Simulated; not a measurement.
# Tl3Ho, a composed functional: a self-consistent calculation at fixed positions

Program: an electronic-structure code (development build), plane waves with its own PAW datasets. The cell is a known structure type with other elements put in, at an estimated volume. It was generated, and needn't be a real material.

## Input

Lengths are in Å, energies in eV and positions fractional. Keys for the starting density, mixing and convergence are left out.

```yaml
crystal:
  lattice:
    - [4.62168, 0.0, 0.0]
    - [0.0, 4.62168, 0.0]
    - [0.0, 0.0, 4.62168]
  atoms:
    - { symbol: Tl, position: [0.0, 0.5, 0.5] }
    - { symbol: Tl, position: [0.5, 0.0, 0.5] }
    - { symbol: Tl, position: [0.5, 0.5, 0.0] }
    - { symbol: Ho, position: [0.0, 0.0, 0.0] }
kpoints:
  mp_grid: { grid: [4, 4, 4], shift: [0.0, 0.0, 0.0] }
magnetization:
  spin_polarized: false
scf:
  occupations: { method: tetrahedron }
  lower_state_search: "off"
hamiltonian:
  pseudopotentials: { kind: paw }
  xc:
    exchange: { pbe: { weight: 1.0, kappa: 0.464, mu: 0.1866 } }
    correlation: lyp
basis:
  ecutwfc: 420
```

## Result

- Free energy: -45331.8271 eV per cell, -11332.9568 eV per atom (its zero depends on the PAW datasets)
- Valence electrons: 60
- k-points at the start of the run: 10
- Spin: not polarised

Electrons near each atom are the smooth valence density's integral over a sphere (radii in Å: Tl 1.40, Ho 1.40). The spheres may overlap, only waves up to 11 Å⁻¹ are summed, and the values aren't ionic charges.

| Atom | Electrons |
|---|---|
| Tl 1 | 11.40 |
| Tl 2 | 11.40 |
| Tl 3 | 11.40 |
| Ho 4 | 18.99 |

Long-wave Fourier components of the smooth valence density, as its integral over the cell times exp(-iG·r), in electrons:

| h k l | d, Å | Re | Im |
|---|---|---|---|
| 0 0 1 | 4.622 | 7.27 | 0.00 |
| 0 1 0 | 4.622 | 7.27 | 0.00 |
| 1 0 0 | 4.622 | 7.27 | 0.00 |
| 0 1 1 | 3.268 | 6.75 | 0.00 |
| 0 1 -1 | 3.268 | 6.75 | 0.00 |
| 1 0 1 | 3.268 | 6.75 | 0.00 |
| 1 0 -1 | 3.268 | 6.75 | 0.00 |
| 1 1 0 | 3.268 | 6.75 | 0.00 |
| 1 -1 0 | 3.268 | 6.75 | 0.00 |
| 1 1 1 | 2.668 | 30.4 | 0.00 |
| 1 1 -1 | 2.668 | 30.4 | 0.00 |
| 1 -1 1 | 2.668 | 30.4 | 0.00 |
| 1 -1 -1 | 2.668 | 30.4 | 0.00 |
| 0 0 2 | 2.311 | 25.6 | 0.00 |

This state isn't known to be the ground state.
